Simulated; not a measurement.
# Ce4Se4S, r2SCAN: a self-consistent calculation at fixed positions

Program: an electronic-structure code (development build), plane waves with its own PAW datasets. The cell is a crystal's, with a point defect. It was generated, and needn't be a real material.

## Input

Lengths are in Å, energies in eV and positions fractional. Keys for the starting density, mixing and convergence are left out.

```yaml
crystal:
  lattice:
    - [-3.164047, 3.276832, 6.520762]
    - [3.226291, -3.170933, 6.498935]
    - [3.145733, 3.174447, 0.042036]
  atoms:
    - { symbol: Ce, position: [0.992523, 0.02115, 0.996887] }
    - { symbol: Ce, position: [0.968166, 0.497555, 0.523915] }
    - { symbol: Ce, position: [0.502606, 0.991013, 0.520851] }
    - { symbol: Ce, position: [0.484654, 0.519312, 0.001463] }
    - { symbol: Se, position: [0.23261, 0.215876, 0.04117] }
    - { symbol: Se, position: [0.256678, 0.745697, 0.531839] }
    - { symbol: Se, position: [0.790274, 0.239153, 0.53972] }
    - { symbol: Se, position: [0.761795, 0.756188, 0.017918] }
    - { symbol: S, position: [0.659338, 0.068102, 0.010543] }
kpoints:
  mp_grid: { grid: [3, 3, 4], shift: [0.5, 0.5, 0.0] }
magnetization:
  spin_polarized: false
scf:
  occupations: { method: gaussian, width: 0.0155 }
  lower_state_search: standard
hamiltonian:
  pseudopotentials: { kind: paw }
  xc: r2scan
basis:
  ecutwfc: 500
```

## Result

- Free energy: -49190.3952 eV per cell, -5465.5995 eV per atom (its zero depends on the PAW datasets)
- Energy extrapolated to zero smearing: -49190.3950 eV per cell
- Valence electrons: 118
- k-points at the start of the run: 19
- Spin: not polarised

Electrons near each atom are the smooth valence density's integral over a sphere (radii in Å: Ce 1.40, Se 1.40, S 1.32). The spheres may overlap, only waves up to 11 Å⁻¹ are summed, and the values aren't ionic charges.

| Atom | Electrons |
|---|---|
| Ce 1 | 9.37 |
| Ce 2 | 9.23 |
| Ce 3 | 9.31 |
| Ce 4 | 9.20 |
| Se 5 | 15.08 |
| Se 6 | 15.07 |
| Se 7 | 15.16 |
| Se 8 | 15.17 |
| S 9 | 5.68 |

Long-wave Fourier components of the smooth valence density, as its integral over the cell times exp(-iG·r), in electrons:

| h k l | d, Å | Re | Im |
|---|---|---|---|
| 1 0 0 | 7.462 | 2.85 | 5.71 |
| 0 1 0 | 7.430 | 9.19 | -1.61 |
| 1 1 0 | 6.509 | 0.10 | -4.41 |
| 1 -1 0 | 4.539 | -3.17 | 7.72 |
| 0 0 1 | 4.468 | 4.49 | 2.94 |
| 2 1 0 | 3.922 | -5.21 | -7.83 |
| 1 2 0 | 3.908 | -9.12 | 2.56 |
| 1 0 1 | 3.864 | -4.35 | 2.90 |
| 0 1 1 | 3.835 | 4.67 | -2.28 |
| 0 1 -1 | 3.824 | 7.19 | -0.74 |
| 1 0 -1 | 3.804 | 0.30 | 1.62 |
| 2 0 0 | 3.731 | -24.8 | 6.97 |
| 1 1 1 | 3.716 | -23.4 | 12.7 |
| 0 2 0 | 3.715 | -21.6 | -11.6 |

This state isn't known to be the ground state.
